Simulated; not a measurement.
# Zr4As4, r2SCAN: a self-consistent calculation at fixed positions

Program: an electronic-structure code (development build), plane waves with its own PAW datasets. The cell is strained, with displaced atoms. It was generated, and needn't be a real material.

## Input

Lengths are in Å, energies in eV and positions fractional. Keys for the starting density, mixing and convergence are left out.

```yaml
crystal:
  lattice:
    - [1.887137, 3.298007, -0.155823]
    - [-2.094569, 3.417768, 0.021007]
    - [-0.598125, -0.263281, 13.451986]
  atoms:
    - { symbol: Zr, position: [0.332445, 0.297698, 0.123535] }
    - { symbol: Zr, position: [0.651066, 0.645597, 0.614722] }
    - { symbol: Zr, position: [0.336835, 0.323094, 0.382089] }
    - { symbol: Zr, position: [0.642372, 0.677866, 0.886546] }
    - { symbol: As, position: [0.026752, 0.934959, 0.9823] }
    - { symbol: As, position: [0.96442, 0.019958, 0.499486] }
    - { symbol: As, position: [0.650872, 0.637249, 0.234529] }
    - { symbol: As, position: [0.421858, 0.309182, 0.765916] }
kpoints:
  mp_grid: { grid: [5, 5, 2], shift: [0.0, 0.0, 0.5] }
magnetization:
  spin_polarized: false
scf:
  occupations: { method: fermi_dirac }
  lower_state_search: "off"
hamiltonian:
  pseudopotentials: { kind: paw }
  xc: r2scan
basis:
  ecutwfc: 500
```

## Result

- Free energy: -36246.6287 eV per cell, -4530.8286 eV per atom (its zero depends on the PAW datasets)
- Energy extrapolated to zero smearing: -36246.5658 eV per cell
- Valence electrons: 108
- k-points at the start of the run: 25
- Spin: not polarised

Electrons near each atom are the smooth valence density's integral over a sphere (radii in Å: Zr 1.40, As 1.40). The spheres may overlap, only waves up to 11 Å⁻¹ are summed, and the values aren't ionic charges.

| Atom | Electrons |
|---|---|
| Zr 1 | 9.91 |
| Zr 2 | 9.85 |
| Zr 3 | 9.89 |
| Zr 4 | 10.16 |
| As 5 | 14.48 |
| As 6 | 14.45 |
| As 7 | 14.28 |
| As 8 | 14.23 |

Long-wave Fourier components of the smooth valence density, as its integral over the cell times exp(-iG·r), in electrons:

| h k l | d, Å | Re | Im |
|---|---|---|---|
| 0 0 1 | 13.403 | 2.58 | 0.87 |
| 0 0 2 | 6.701 | 3.99 | 3.14 |
| 0 0 3 | 4.468 | -8.48 | 5.27 |
| 0 1 0 | 3.511 | -2.36 | 0.04 |
| 0 1 1 | 3.445 | 1.47 | 9.05 |
| 1 1 0 | 3.351 | 4.75 | 1.98 |
| 0 0 4 | 3.351 | 15.0 | 5.92 |
| 0 1 -1 | 3.350 | -2.31 | 2.98 |
| 1 0 0 | 3.321 | -9.21 | 3.42 |
| 1 0 -1 | 3.299 | -0.97 | -1.19 |
| 1 1 -1 | 3.285 | 4.31 | -3.73 |
| 1 1 1 | 3.218 | -8.35 | 5.77 |
| 0 1 2 | 3.186 | 30.6 | 8.35 |
| 1 0 1 | 3.152 | -1.73 | -6.38 |

This state isn't known to be the ground state.
